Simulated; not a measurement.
# CaRhRb2F6, LDA: a self-consistent calculation at fixed positions

Program: an electronic-structure code (development build), plane waves with its own PAW datasets. The cell is a slab in vacuum. It was generated, and needn't be a real material.

## Input

Lengths are in Å, energies in eV and positions fractional. Keys for the starting density, mixing and convergence are left out.

```yaml
crystal:
  lattice:
    - [6.144309, 0.0, 0.0]
    - [3.11755, 5.456705, 0.0]
    - [0.0, 0.0, 20.78319559]
  atoms:
    - { symbol: Ca, position: [0.76831, 0.830763, 0.59101573] }
    - { symbol: Rh, position: [0.138178, 0.124084, 0.470143] }
    - { symbol: Rb, position: [0.437578, 0.482674, 0.53177278] }
    - { symbol: Rb, position: [0.819078, 0.790112, 0.410861] }
    - { symbol: F, position: [0.932584, 0.464376, 0.52837821] }
    - { symbol: F, position: [0.433415, 0.99893, 0.52890908] }
    - { symbol: F, position: [0.294681, 0.807096, 0.40898427] }
    - { symbol: F, position: [0.825128, 0.282943, 0.41359842] }
    - { symbol: F, position: [0.273756, 0.271778, 0.41348627] }
    - { symbol: F, position: [0.955462, 0.003556, 0.52998245] }
kpoints:
  mp_grid: { grid: [4, 4, 1], shift: [0.5, 0.5, 0.0] }
magnetization:
  spin_polarized: false
scf:
  occupations: { method: fermi_dirac }
  lower_state_search: "off"
hamiltonian:
  pseudopotentials: { kind: paw }
  xc: lda
efield:
  axis: 3
  dipole_correction: true
basis:
  ecutwfc: 420
```

## Result

- Free energy: -19159.0276 eV per cell, -1915.9028 eV per atom (its zero depends on the PAW datasets)
- Energy extrapolated to zero smearing: -19158.9708 eV per cell
- Valence electrons: 87
- k-points at the start of the run: 8
- Spin: not polarised

Electrons near each atom are the smooth valence density's integral over a sphere (radii in Å: Ca 1.40, Rh 1.40, Rb 1.40, F 0.96). The spheres may overlap, only waves up to 11 Å⁻¹ are summed, and the values aren't ionic charges.

| Atom | Electrons |
|---|---|
| Ca 1 | 8.39 |
| Rh 2 | 16.33 |
| Rb 3 | 7.42 |
| Rb 4 | 7.42 |
| F 5 | 6.63 |
| F 6 | 6.69 |
| F 7 | 6.58 |
| F 8 | 6.61 |
| F 9 | 6.65 |
| F 10 | 6.67 |

Long-wave Fourier components of the smooth valence density, as its integral over the cell times exp(-iG·r), in electrons:

| h k l | d, Å | Re | Im |
|---|---|---|---|
| 0 0 1 | 20.783 | -79.2 | -8.08 |
| 0 0 2 | 10.392 | 58.7 | 13.1 |
| 0 0 3 | 6.928 | -32.6 | -12.8 |
| 0 1 0 | 5.457 | 15.7 | -5.97 |
| 1 1 0 | 5.373 | -7.38 | -13.6 |
| 1 0 0 | 5.335 | 13.3 | -4.88 |
| 0 1 1 | 5.278 | -19.6 | 6.06 |
| 0 1 -1 | 5.278 | -9.55 | 7.72 |
| 1 1 1 | 5.202 | 0.40 | 11.2 |
| 1 1 -1 | 5.202 | 12.1 | 16.1 |
| 0 0 4 | 5.196 | 8.71 | 6.94 |
| 1 0 1 | 5.168 | -19.0 | 2.91 |
| 1 0 -1 | 5.168 | -5.92 | 8.38 |
| 0 1 2 | 4.831 | 20.4 | -7.28 |

This state isn't known to be the ground state.
